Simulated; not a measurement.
# Cr4In2O8, r2SCAN: a self-consistent calculation at fixed positions

Program: an electronic-structure code (development build), plane waves with its own PAW datasets. The cell is a known structure type with other elements put in, at an estimated volume. It was generated, and needn't be a real material.

## Input

Lengths are in Å, energies in eV and positions fractional. Keys for the starting density, mixing and convergence are left out.

```yaml
crystal:
  lattice:
    - [-2.944074, 0.0, 4.950103]
    - [2.944074, 0.0, 4.950103]
    - [2.944074, 5.766315, 0.0]
  atoms:
    - { symbol: Cr, position: [0.48166, 0.48166, 0.25] }
    - { symbol: Cr, position: [0.76834, 0.76834, 0.25] }
    - { symbol: Cr, position: [0.51834, 0.51834, 0.75] }
    - { symbol: Cr, position: [0.23166, 0.23166, 0.75] }
    - { symbol: In, position: [0.125, 0.125, 0.25] }
    - { symbol: In, position: [0.875, 0.875, 0.75] }
    - { symbol: O, position: [0.32268, 0.13702, 0.09838] }
    - { symbol: O, position: [0.13702, 0.32268, 0.40162] }
    - { symbol: O, position: [0.2646, 0.7757, 0.40162] }
    - { symbol: O, position: [0.7757, 0.2646, 0.09838] }
    - { symbol: O, position: [0.67732, 0.86298, 0.90162] }
    - { symbol: O, position: [0.86298, 0.67732, 0.59838] }
    - { symbol: O, position: [0.7354, 0.2243, 0.59838] }
    - { symbol: O, position: [0.2243, 0.7354, 0.90162] }
kpoints:
  mp_grid: { grid: [4, 4, 3], shift: [0.0, 0.0, 0.5] }
magnetization:
  spin_polarized: false
scf:
  occupations: { method: fermi_dirac }
  lower_state_search: "off"
hamiltonian:
  pseudopotentials: { kind: paw }
  xc: r2scan
basis:
  ecutwfc: 500
```

## Result

- Free energy: -29277.0507 eV per cell, -2091.2179 eV per atom (its zero depends on the PAW datasets)
- Energy extrapolated to zero smearing: -29276.6918 eV per cell
- Valence electrons: 130
- k-points at the start of the run: 17
- Spin: not polarised

Electrons near each atom are the smooth valence density's integral over a sphere (radii in Å: Cr 1.40, In 1.40, O 0.95). The spheres may overlap, only waves up to 11 Å⁻¹ are summed, and the values aren't ionic charges.

| Atom | Electrons |
|---|---|
| Cr 1 | 13.08 |
| Cr 2 | 13.08 |
| Cr 3 | 13.08 |
| Cr 4 | 13.08 |
| In 5 | 15.03 |
| In 6 | 15.03 |
| O 7 | 5.91 |
| O 8 | 5.91 |
| O 9 | 5.91 |
| O 10 | 5.91 |
| O 11 | 5.91 |
| O 12 | 5.91 |
| O 13 | 5.91 |
| O 14 | 5.91 |

Long-wave Fourier components of the smooth valence density, as its integral over the cell times exp(-iG·r), in electrons:

| h k l | d, Å | Re | Im |
|---|---|---|---|
| 0 1 0 | 4.634 | -3.14 | 0.00 |
| 0 1 1 | 4.634 | 3.14 | 0.00 |
| 1 0 0 | 4.634 | -3.14 | 0.00 |
| 1 0 -1 | 4.634 | -3.14 | 0.00 |
| 1 1 1 | 3.756 | -14.3 | 0.00 |
| 1 1 -1 | 3.756 | 14.3 | 0.00 |
| 0 1 2 | 3.061 | -9.41 | 0.00 |
| 0 1 -1 | 3.061 | 9.41 | 0.00 |
| 1 0 1 | 3.061 | -9.41 | 0.00 |
| 1 0 -2 | 3.061 | -9.41 | 0.00 |
| 0 0 2 | 2.883 | -39.1 | 0.00 |
| 1 2 0 | 2.793 | -37.2 | 0.00 |
| 1 2 1 | 2.793 | -37.2 | 0.00 |
| 2 1 0 | 2.793 | -37.2 | 0.00 |

This state isn't known to be the ground state.
